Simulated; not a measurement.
# Tl2Se4Os2, r2SCAN: a self-consistent calculation at fixed positions

Program: an electronic-structure code (development build), plane waves with its own PAW datasets. The cell is a known structure type with other elements put in, at an estimated volume. It was generated, and needn't be a real material.

## Input

Lengths are in Å, energies in eV and positions fractional. Keys for the starting density, mixing and convergence are left out.

```yaml
crystal:
  lattice:
    - [0.0, 0.0, 6.343615]
    - [4.077465, -4.077465, 3.171808]
    - [4.077465, 4.077465, -3.171808]
  atoms:
    - { symbol: Tl, position: [0.25, 0.0, 0.0] }
    - { symbol: Tl, position: [0.75, 0.0, 0.0] }
    - { symbol: Se, position: [0.6667, 0.5, 0.8334] }
    - { symbol: Se, position: [0.1667, 0.1666, 0.5] }
    - { symbol: Se, position: [0.3333, 0.5, 0.1666] }
    - { symbol: Se, position: [0.8333, 0.8334, 0.5] }
    - { symbol: Os, position: [0.75, 0.5, 0.5] }
    - { symbol: Os, position: [0.25, 0.5, 0.5] }
kpoints:
  mp_grid: { grid: [4, 3, 3], shift: [0.5, 0.5, 0.5] }
magnetization:
  spin_polarized: false
scf:
  occupations: { method: gaussian, width: 0.0365 }
  lower_state_search: "off"
hamiltonian:
  pseudopotentials: { kind: paw }
  xc: r2scan
basis:
  ecutwfc: 500
```

## Result

- Free energy: -67624.1772 eV per cell, -8453.0221 eV per atom (its zero depends on the PAW datasets)
- Energy extrapolated to zero smearing: -67624.1744 eV per cell
- Valence electrons: 122
- k-points at the start of the run: 12
- Spin: not polarised

Electrons near each atom are the smooth valence density's integral over a sphere (radii in Å: Tl 1.40, Se 1.40, Os 1.40). The spheres may overlap, only waves up to 11 Å⁻¹ are summed, and the values aren't ionic charges.

| Atom | Electrons |
|---|---|
| Tl 1 | 11.14 |
| Tl 2 | 11.14 |
| Se 3 | 15.05 |
| Se 4 | 15.05 |
| Se 5 | 15.05 |
| Se 6 | 15.05 |
| Os 7 | 14.69 |
| Os 8 | 14.69 |

Long-wave Fourier components of the smooth valence density, as its integral over the cell times exp(-iG·r), in electrons:

| h k l | d, Å | Re | Im |
|---|---|---|---|
| 0 0 1 | 5.766 | -19.9 | 0.00 |
| 0 1 0 | 5.766 | -19.9 | 0.00 |
| 0 1 1 | 4.077 | 15.4 | 0.00 |
| 0 1 -1 | 4.077 | 15.4 | 0.00 |
| 2 1 -1 | 3.172 | 11.1 | 0.00 |
| 1 0 -2 | 3.162 | 33.7 | 0.00 |
| 1 1 -2 | 3.162 | -33.7 | 0.00 |
| 1 2 0 | 3.162 | -33.7 | 0.00 |
| 1 2 -1 | 3.162 | 33.7 | 0.00 |
| 1 0 1 | 3.162 | -33.7 | 0.00 |
| 1 1 1 | 3.162 | 33.7 | 0.00 |
| 1 -1 0 | 3.162 | 33.7 | 0.00 |
| 1 -1 -1 | 3.162 | -33.7 | 0.00 |
| 0 0 2 | 2.883 | 40.9 | 0.00 |

This state isn't known to be the ground state.
